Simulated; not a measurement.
# Na2Sc2Se4, PBE: a self-consistent calculation at fixed positions

Program: an electronic-structure code (development build), plane waves with its own PAW datasets. The cell is a slab in vacuum. It was generated, and needn't be a real material.

## Input

Lengths are in Å, energies in eV and positions fractional. Keys for the starting density, mixing and convergence are left out.

```yaml
crystal:
  lattice:
    - [6.866522, 0.0, 0.0]
    - [-2.011128, 7.04054, 0.0]
    - [0.0, 0.0, 16.205019]
  atoms:
    - { symbol: Na, position: [0.728762, 0.938515, 0.062522] }
    - { symbol: Na, position: [0.269005, 0.984733, 0.190543] }
    - { symbol: Sc, position: [0.27449, 0.475749, 0.055443] }
    - { symbol: Sc, position: [0.754527, 0.53664, 0.161181] }
    - { symbol: Se, position: [0.97825, 0.709587, 0.049442] }
    - { symbol: Se, position: [0.535166, 0.741431, 0.169481] }
    - { symbol: Se, position: [0.534691, 0.252181, 0.052426] }
    - { symbol: Se, position: [0.011341, 0.246034, 0.174846] }
kpoints:
  mp_grid: { grid: [3, 3, 1], shift: [0.0, 0.0, 0.0] }
magnetization:
  spin_polarized: false
scf:
  occupations: { method: fermi_dirac }
  lower_state_search: "off"
hamiltonian:
  pseudopotentials: { kind: paw }
  xc: pbe
basis:
  ecutwfc: 420
```

## Result

- Free energy: -29128.0308 eV per cell, -3641.0039 eV per atom (its zero depends on the PAW datasets)
- Energy extrapolated to zero smearing: -29128.0300 eV per cell
- Valence electrons: 104
- k-points at the start of the run: 5
- Spin: not polarised

Electrons near each atom are the smooth valence density's integral over a sphere (radii in Å: Na 1.40, Sc 1.40, Se 1.40). The spheres may overlap, only waves up to 11 Å⁻¹ are summed, and the values aren't ionic charges.

| Atom | Electrons |
|---|---|
| Na 1 | 8.43 |
| Na 2 | 8.17 |
| Sc 3 | 9.23 |
| Sc 4 | 9.56 |
| Se 5 | 15.03 |
| Se 6 | 15.16 |
| Se 7 | 14.94 |
| Se 8 | 14.89 |

Long-wave Fourier components of the smooth valence density, as its integral over the cell times exp(-iG·r), in electrons:

| h k l | d, Å | Re | Im |
|---|---|---|---|
| 0 0 1 | 16.205 | 72.0 | -62.2 |
| 0 0 2 | 8.102 | 10.4 | -70.4 |
| 0 1 0 | 7.040 | -7.20 | 3.97 |
| 1 0 0 | 6.602 | -2.61 | 7.57 |
| 0 1 1 | 6.457 | -4.93 | 4.96 |
| 0 1 -1 | 6.457 | -9.85 | 0.93 |
| 1 0 1 | 6.114 | 1.21 | 8.10 |
| 1 0 -1 | 6.114 | -6.15 | 5.68 |
| 1 -1 0 | 5.653 | 5.54 | -0.56 |
| 0 0 3 | 5.402 | -20.6 | -33.1 |
| 1 -1 1 | 5.337 | 10.3 | -11.2 |
| 1 -1 -1 | 5.337 | -4.62 | -1.57 |
| 0 1 2 | 5.314 | -2.85 | 5.75 |
| 0 1 -2 | 5.314 | -9.63 | -4.87 |

This state isn't known to be the ground state.
